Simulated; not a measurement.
# Ge2AgAu, a composed functional: a self-consistent calculation at fixed positions

Program: an electronic-structure code (development build), plane waves with its own PAW datasets. The cell is a known structure type with other elements put in, then strained and with its atoms displaced. It was generated, and needn't be a real material.

## Input

Lengths are in Å, energies in eV and positions fractional. Keys for the starting density, mixing and convergence are left out.

```yaml
crystal:
  lattice:
    - [0.000398, 3.358682, 3.360258]
    - [3.357523, 0.00012, 3.360536]
    - [3.357008, 3.358445, 0.000634]
  atoms:
    - { symbol: Ge, position: [0.280065, 0.250479, 0.164531] }
    - { symbol: Ge, position: [0.776721, 0.737866, 0.789139] }
    - { symbol: Ag, position: [0.956713, 0.018013, 0.951312] }
    - { symbol: Au, position: [0.44249, 0.38541, 0.570153] }
kpoints:
  mp_grid: { grid: [3, 3, 3], shift: [0, 0, 0] }
magnetization:
  spin_polarized: false
scf:
  occupations: { method: fermi_dirac }
hamiltonian:
  pseudopotentials: { kind: paw }
  xc: { preset: r2scan0, exx: 0.367 }
basis:
  ecutwfc: 500
```

## Result

The hybrid ran on the mesh above. Its free energy and density were then corrected to a 5×5×5 mesh, by adding the change that an r2SCAN run showed between the two meshes.

- Free energy: -29363.1306 eV per cell, -7340.7826 eV per atom (its zero depends on the PAW datasets)
- Valence electrons: 66
- k-points at the start of the run: 14
- Spin: not polarised

Electrons near each atom are the smooth valence density's integral over a sphere (radii in Å: Ge 1.40, Ag 1.40, Au 1.40). The spheres may overlap, only waves up to 11 Å⁻¹ are summed, and the values aren't ionic charges.

| Atom | Electrons |
|---|---|
| Ge 1 | 12.89 |
| Ge 2 | 12.86 |
| Ag 3 | 18.19 |
| Au 4 | 18.04 |

Long-wave Fourier components of the smooth valence density, as its integral over the cell times exp(-iG·r), in electrons:

| h k l | d, Å | Re | Im |
|---|---|---|---|
| 1 1 1 | 3.879 | -5.45 | -1.80 |
| 0 1 0 | 3.878 | 3.15 | -10.9 |
| 1 0 0 | 3.878 | 0.77 | -0.95 |
| 0 0 1 | 3.878 | 9.49 | 11.7 |
| 1 1 0 | 3.360 | -0.79 | 16.4 |
| 1 0 1 | 3.358 | 5.25 | 7.06 |
| 0 1 1 | 3.357 | 6.83 | 2.66 |
| 2 1 1 | 2.376 | 27.9 | 12.0 |
| 0 1 -1 | 2.375 | 28.0 | 2.61 |
| 1 2 1 | 2.375 | 27.3 | 13.2 |
| 1 0 -1 | 2.374 | 31.1 | 1.46 |
| 1 -1 0 | 2.374 | 34.3 | -2.84 |
| 1 1 2 | 2.374 | 28.5 | 10.8 |
| 2 2 1 | 2.026 | 12.3 | -2.76 |

This state isn't known to be the ground state.
